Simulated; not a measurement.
# Sn4Cu4La2, PBE: a self-consistent calculation at fixed positions

Program: an electronic-structure code (development build), plane waves with its own PAW datasets. The cell matches entry 1524265 of the Crystallography Open Database, at 0.973 times its volume per atom.

## Input

Lengths are in Å, energies in eV and positions fractional. Keys for the starting density, mixing and convergence are left out.

```yaml
crystal:
  lattice:
    - [4.423124, 0.0, 0.0]
    - [0.0, 4.423124, 0.0]
    - [0.0, 0.0, 10.412771]
  atoms:
    - { symbol: Sn, position: [0.0, 0.5, 0.8785] }
    - { symbol: Sn, position: [0.5, 0.0, 0.1215] }
    - { symbol: Cu, position: [0.0, 0.5, 0.6303] }
    - { symbol: Cu, position: [0.5, 0.0, 0.3697] }
    - { symbol: La, position: [0.0, 0.5, 0.239] }
    - { symbol: La, position: [0.5, 0.0, 0.761] }
    - { symbol: Sn, position: [0.0, 0.0, 0.5] }
    - { symbol: Sn, position: [0.5, 0.5, 0.5] }
    - { symbol: Cu, position: [0.0, 0.0, 0.0] }
    - { symbol: Cu, position: [0.5, 0.5, 0.0] }
kpoints:
  mp_grid: { grid: [4, 4, 2], shift: [0.0, 0.0, 0.5] }
magnetization:
  spin_polarized: false
scf:
  occupations: { method: fermi_dirac }
  lower_state_search: "off"
hamiltonian:
  pseudopotentials: { kind: paw }
  xc: pbe
basis:
  ecutwfc: 420
```

## Result

- Free energy: -63102.1873 eV per cell, -6310.2187 eV per atom (its zero depends on the PAW datasets)
- Energy extrapolated to zero smearing: -63102.1464 eV per cell
- Valence electrons: 154
- k-points at the start of the run: 6
- Spin: not polarised

Electrons near each atom are the smooth valence density's integral over a sphere (radii in Å: Sn 1.40, Cu 1.40, La 1.40). The spheres may overlap, only waves up to 11 Å⁻¹ are summed, and the values aren't ionic charges.

| Atom | Electrons |
|---|---|
| Sn 1 | 12.53 |
| Sn 2 | 12.53 |
| Cu 3 | 18.76 |
| Cu 4 | 18.76 |
| La 5 | 8.22 |
| La 6 | 8.22 |
| Sn 7 | 12.44 |
| Sn 8 | 12.44 |
| Cu 9 | 18.75 |
| Cu 10 | 18.75 |

Long-wave Fourier components of the smooth valence density, as its integral over the cell times exp(-iG·r), in electrons:

| h k l | d, Å | Re | Im |
|---|---|---|---|
| 0 0 1 | 10.413 | 5.79 | 0.00 |
| 0 0 2 | 5.206 | 40.9 | 0.00 |
| 0 1 1 | 4.071 | 0.00 | -25.8 |
| 0 1 -1 | 4.071 | 0.00 | 25.8 |
| 1 0 1 | 4.071 | 0.00 | 25.8 |
| 1 0 -1 | 4.071 | 0.00 | -25.8 |
| 0 0 3 | 3.471 | 22.4 | 0.00 |
| 0 1 2 | 3.371 | 0.00 | 13.9 |
| 0 1 -2 | 3.371 | 0.00 | -13.9 |
| 1 0 2 | 3.371 | 0.00 | -13.9 |
| 1 0 -2 | 3.371 | 0.00 | 13.9 |
| 1 1 0 | 3.128 | -8.31 | 0.00 |
| 1 -1 0 | 3.128 | -8.31 | 0.00 |
| 1 1 1 | 2.995 | 20.4 | 0.00 |

This state isn't known to be the ground state.
